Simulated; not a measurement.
# Sr2MoFeO6, r2SCAN: a self-consistent calculation at fixed positions

Program: an electronic-structure code (development build), plane waves with its own PAW datasets. The cell is a slab in vacuum. It was generated, and needn't be a real material.

## Input

Lengths are in Å, energies in eV and positions fractional. Keys for the starting density, mixing and convergence are left out.

```yaml
crystal:
  lattice:
    - [5.574626, 0.0, 0.0]
    - [2.700498, 4.862715, 0.0]
    - [0.0, 0.0, 20.45391569]
  atoms:
    - { symbol: Sr, position: [0.964834, 0.936356, 0.57872459] }
    - { symbol: Sr, position: [0.627024, 0.610533, 0.47319958] }
    - { symbol: Mo, position: [0.299073, 0.277015, 0.52344175], spin: 2.0 }
    - { symbol: Fe, position: [0.960378, 0.955346, 0.41556835], spin: 4.0 }
    - { symbol: O, position: [0.098029, 0.636698, 0.47010106] }
    - { symbol: O, position: [0.449364, 0.950267, 0.58365598] }
    - { symbol: O, position: [0.107356, 0.135919, 0.48009628] }
    - { symbol: O, position: [0.627002, 0.097582, 0.46842084] }
    - { symbol: O, position: [0.46091, 0.450261, 0.58143053] }
    - { symbol: O, position: [0.961193, 0.438898, 0.58443165] }
kpoints:
  mp_grid: { grid: [4, 4, 1], shift: [0.5, 0.0, 0.0] }
magnetization:
  spin_polarized: true
scf:
  occupations: { method: fermi_dirac }
hamiltonian:
  pseudopotentials: { kind: paw }
  xc: r2scan
efield:
  axis: 3
  dipole_correction: true
basis:
  ecutwfc: 500
```

## Result

- Free energy: -19977.8805 eV per cell, -1997.7881 eV per atom (its zero depends on the PAW datasets)
- Energy extrapolated to zero smearing: -19977.8471 eV per cell
- Valence electrons: 86
- k-points at the start of the run: 8
- Spin: collinear
- Total spin moment of the cell: about 4.1 μB

Electrons near each atom are the smooth valence density's integral over a sphere (radii in Å: Sr 1.40, Mo 1.40, Fe 1.40, O 0.95). The spheres may overlap, only waves up to 11 Å⁻¹ are summed, and the values aren't ionic charges. The spin moments are the program's own, from other spheres that don't overlap.

| Atom | Electrons | Spin moment, μB |
|---|---|---|
| Sr 1 | 7.97 | 0.00 |
| Sr 2 | 8.00 | 0.00 |
| Mo 3 | 13.28 | -0.02 |
| Fe 4 | 15.49 | 3.17 |
| O 5 | 5.72 | 0.14 |
| O 6 | 5.56 | 0.04 |
| O 7 | 5.80 | 0.06 |
| O 8 | 5.74 | 0.10 |
| O 9 | 5.57 | 0.06 |
| O 10 | 5.54 | 0.10 |

Long-wave Fourier components of the smooth valence density, as the integral over the cell of the density times exp(-iG·r), in electrons:

| h k l | d, Å | Re | Im |
|---|---|---|---|
| 0 0 1 | 20.454 | -78.7 | 3.04 |
| 0 0 2 | 10.227 | 59.2 | -4.62 |
| 0 0 3 | 6.818 | -33.6 | 3.78 |
| 0 0 4 | 5.114 | 9.14 | -0.49 |
| 1 0 0 | 4.873 | 11.6 | -4.66 |
| 0 1 0 | 4.863 | 11.7 | -4.69 |
| 1 1 0 | 4.799 | 3.04 | 10.7 |
| 1 0 1 | 4.741 | -5.88 | -1.47 |
| 1 0 -1 | 4.741 | -13.5 | 11.4 |
| 0 1 1 | 4.731 | -6.26 | -1.17 |
| 0 1 -1 | 4.731 | -13.3 | 11.4 |
| 1 1 1 | 4.672 | 1.62 | -16.3 |
| 1 1 -1 | 4.672 | -4.70 | -2.86 |
| 1 0 2 | 4.399 | -2.24 | 5.20 |

This state isn't known to be the ground state.
